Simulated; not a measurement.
# HgO, r2SCAN: a self-consistent calculation at fixed positions

Program: an electronic-structure code (development build), plane waves with its own PAW datasets. The cell is a known structure type with other elements put in, then strained and with its atoms displaced. It was generated, and needn't be a real material. It carries a charge of +1 e.

## Input

Lengths are in Å, energies in eV and positions fractional. Keys for the starting density, mixing and convergence are left out.

```yaml
crystal:
  lattice:
    - [0.002687, 2.41286, 2.430703]
    - [2.418377, 0.002, 2.431391]
    - [2.422633, 2.417803, -0.002256]
  atoms:
    - { symbol: Hg, position: [0.999393, 0.934395, 0.001242], spin: 0.5 }
    - { symbol: O, position: [0.45646, 0.567441, 0.424872], spin: 0.5 }
kpoints:
  mp_grid: { grid: [6, 6, 6], shift: [0.0, 0.0, 0.5] }
magnetization:
  spin_polarized: true
scf:
  occupations: { method: fermi_dirac, width: 0.0278 }
hamiltonian:
  pseudopotentials: { kind: paw }
  xc: r2scan
basis:
  ecutwfc: 500
total_charge: 1.0
```

## Result

- Free energy: -14406.4217 eV per cell, -7203.2109 eV per atom (its zero depends on the PAW datasets)
- Energy extrapolated to zero smearing: -14406.4203 eV per cell
- Valence electrons: 25
- k-points at the start of the run: 108
- Spin: collinear
- Total spin moment of the cell: about 1.0 μB

Electrons near each atom are the smooth valence density's integral over a sphere (radii in Å: Hg 1.40, O 0.95). The spheres may overlap, only waves up to 11 Å⁻¹ are summed, and the values aren't ionic charges. The spin moments are the program's own, from other spheres that don't overlap.

| Atom | Electrons | Spin moment, μB |
|---|---|---|
| Hg 1 | 18.13 | 0.23 |
| O 2 | 5.30 | 0.81 |

Long-wave Fourier components of the smooth valence density, as the integral over the cell of the density times exp(-iG·r), in electrons:

| h k l | d, Å | Re | Im |
|---|---|---|---|
| 0 0 1 | 2.801 | 8.05 | -1.97 |
| 1 1 1 | 2.797 | 6.84 | 3.34 |
| 0 1 0 | 2.794 | 6.95 | 6.36 |
| 1 0 0 | 2.793 | 7.73 | -1.07 |
| 1 1 0 | 2.432 | 12.9 | 3.58 |
| 0 1 1 | 2.419 | 12.9 | 4.15 |
| 1 0 1 | 2.414 | 12.8 | 2.39 |
| 1 0 -1 | 1.716 | 8.15 | -0.37 |
| 1 2 1 | 1.715 | 6.27 | 4.11 |
| 0 1 -1 | 1.714 | 6.82 | 0.68 |
| 2 1 1 | 1.712 | 7.32 | 3.65 |
| 1 1 2 | 1.711 | 7.03 | 3.91 |
| 1 -1 0 | 1.706 | 7.10 | -0.91 |
| 1 1 -1 | 1.466 | 2.39 | 2.62 |

This state isn't known to be the ground state.
